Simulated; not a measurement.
# SnSe4Cu2Zn, a composed functional: a self-consistent calculation at fixed positions

Program: an electronic-structure code (development build), plane waves with its own PAW datasets. The cell is strained, with displaced atoms. It was generated, and needn't be a real material.

## Input

Lengths are in Å, energies in eV and positions fractional. Keys for the starting density, mixing and convergence are left out.

```yaml
crystal:
  lattice:
    - [0.0317, 5.700259, 0.002492]
    - [5.581407, 0.0317, 0.020864]
    - [2.785761, 2.863496, -5.628898]
  atoms:
    - { symbol: Sn, position: [0.470745, 0.490485, 0.999402] }
    - { symbol: Se, position: [0.644982, 0.625389, 0.248768] }
    - { symbol: Se, position: [0.37486, 0.887905, 0.734542] }
    - { symbol: Se, position: [0.121843, 0.119485, 0.244451] }
    - { symbol: Se, position: [0.893109, 0.39334, 0.758396] }
    - { symbol: Cu, position: [0.729548, 0.248944, 0.510015], spin: 1.0 }
    - { symbol: Cu, position: [0.253176, 0.764027, 0.495701], spin: 1.0 }
    - { symbol: Zn, position: [0.979864, 0.99345, 0.009128] }
kpoints:
  mp_grid: { grid: [4, 4, 3], shift: [0.0, 0.5, 0.0] }
magnetization:
  spin_polarized: true
scf:
  occupations: { method: fermi_dirac }
hamiltonian:
  pseudopotentials: { kind: paw }
  xc: { exchange: r2scan, correlation: pbe }
basis:
  ecutwfc: 500
```

## Result

- Free energy: -44538.4926 eV per cell, -5567.3116 eV per atom (its zero depends on the PAW datasets)
- Energy extrapolated to zero smearing: -44538.4920 eV per cell
- Valence electrons: 128
- k-points at the start of the run: 24
- Spin: collinear, with every site's spin moment under 0.01 μB

Electrons near each atom are the smooth valence density's integral over a sphere (radii in Å: Sn 1.40, Se 1.40, Cu 1.40, Zn 1.40). The spheres may overlap, only waves up to 11 Å⁻¹ are summed, and the values aren't ionic charges.

| Atom | Electrons |
|---|---|
| Sn 1 | 12.34 |
| Se 2 | 15.21 |
| Se 3 | 15.26 |
| Se 4 | 15.30 |
| Se 5 | 15.22 |
| Cu 6 | 18.50 |
| Cu 7 | 18.59 |
| Zn 8 | 11.40 |

Long-wave Fourier components of the smooth valence density, as its integral over the cell times exp(-iG·r), in electrons:

| h k l | d, Å | Re | Im |
|---|---|---|---|
| 0 0 1 | 5.641 | -12.8 | 0.00 |
| 1 0 0 | 5.089 | -0.65 | -0.65 |
| 1 0 1 | 5.086 | 4.71 | -0.53 |
| 0 1 0 | 5.017 | 0.94 | 0.44 |
| 0 1 1 | 4.988 | -2.04 | -3.09 |
| 1 1 1 | 4.010 | -13.7 | 0.69 |
| 1 -1 0 | 3.966 | -13.1 | -3.84 |
| 1 1 0 | 3.278 | 42.8 | -41.7 |
| 1 1 2 | 3.259 | 49.7 | 47.0 |
| 1 -1 1 | 3.251 | 47.8 | -41.9 |
| 1 -1 -1 | 3.237 | 48.6 | 51.3 |
| 1 0 -1 | 3.140 | 3.29 | 1.58 |
| 1 0 2 | 3.138 | -3.91 | 0.24 |
| 0 1 -1 | 3.129 | -3.54 | -0.29 |

This state isn't known to be the ground state.
